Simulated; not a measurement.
# Ba2Cr2S4, PBE with on-site exact exchange: a self-consistent calculation at fixed positions

Program: an electronic-structure code (development build), plane waves with its own PAW datasets. The cell is a known structure type with other elements put in, at an estimated volume. It was generated, and needn't be a real material.

## Input

Lengths are in Å, energies in eV and positions fractional. Keys for the starting density, mixing and convergence are left out.

```yaml
crystal:
  lattice:
    - [3.2480871, 3.27395523, 0.0]
    - [3.2480871, -3.27395523, 0.0]
    - [0.0, 0.0, -9.01676554]
  symmetry: { detect: false, time_reversal: true }
  atoms:
    - { symbol: Ba, position: [0.25, 0.75, 0.8019] }
    - { symbol: Ba, position: [0.75, 0.25, 0.1981] }
    - { symbol: Cr, position: [0.25, 0.75, 0.4068], spin: 3.0 }
    - { symbol: Cr, position: [0.75, 0.25, 0.5932], spin: 3.0 }
    - { symbol: S, position: [0.25, 0.75, 0.1504] }
    - { symbol: S, position: [0.75, 0.25, 0.8496] }
    - { symbol: S, position: [0.75, 0.75, 0.5] }
    - { symbol: S, position: [0.25, 0.25, 0.5] }
kpoints:
  mp_grid: { grid: [4, 4, 2], shift: [0.0, 0.0, 0.5] }
magnetization:
  spin_polarized: true
scf:
  occupations: { method: fermi_dirac }
  lower_state_search: standard
hamiltonian:
  pseudopotentials: { kind: paw }
  xc: pbe
  hubbard:
    projectors: all-electron-ortho-atomic
    sites: [{ species: Cr, l: d, exx: { coeff: 0.35 } }]
basis:
  ecutwfc: 420
```

## Result

- Free energy: -22259.5678 eV per cell, -2782.4460 eV per atom (its zero depends on the PAW datasets)
- Energy extrapolated to zero smearing: -22259.5678 eV per cell
- Valence electrons: 72
- k-points at the start of the run: 16
- Spin: collinear
- Total spin moment of the cell: about 0.0 μB

Electrons near each atom are the smooth valence density's integral over a sphere (radii in Å: Ba 1.40, Cr 1.40, S 1.32). The spheres may overlap, only waves up to 11 Å⁻¹ are summed, and the values aren't ionic charges. The spin moments are the program's own, from other spheres that don't overlap.

| Atom | Electrons | Spin moment, μB |
|---|---|---|
| Ba 1 | 7.34 | 0.00 |
| Ba 2 | 7.34 | 0.00 |
| Cr 3 | 13.24 | -3.21 |
| Cr 4 | 13.24 | 3.21 |
| S 5 | 5.41 | 0.00 |
| S 6 | 5.41 | 0.00 |
| S 7 | 5.56 | 0.00 |
| S 8 | 5.56 | 0.00 |

Long-wave Fourier components of the smooth valence density, as its integral over the cell times exp(-iG·r), in electrons:

| h k l | d, Å | Re | Im |
|---|---|---|---|
| 0 0 1 | 9.017 | -21.0 | 0.00 |
| 0 0 2 | 4.508 | 5.33 | 0.00 |
| 0 1 1 | 4.106 | 8.58 | 0.00 |
| 0 1 -1 | 4.106 | -8.58 | 0.00 |
| 1 0 1 | 4.106 | -8.58 | 0.00 |
| 1 0 -1 | 4.106 | 8.58 | 0.00 |
| 1 -1 0 | 3.274 | -27.6 | 0.00 |
| 1 1 0 | 3.248 | 27.4 | 0.00 |
| 0 1 2 | 3.224 | -16.8 | 0.00 |
| 0 1 -2 | 3.224 | 16.8 | 0.00 |
| 1 0 2 | 3.224 | 16.8 | 0.00 |
| 1 0 -2 | 3.224 | -16.8 | 0.00 |
| 1 -1 1 | 3.077 | 4.59 | 0.00 |
| 1 -1 -1 | 3.077 | 4.59 | 0.00 |

This state isn't known to be the ground state.
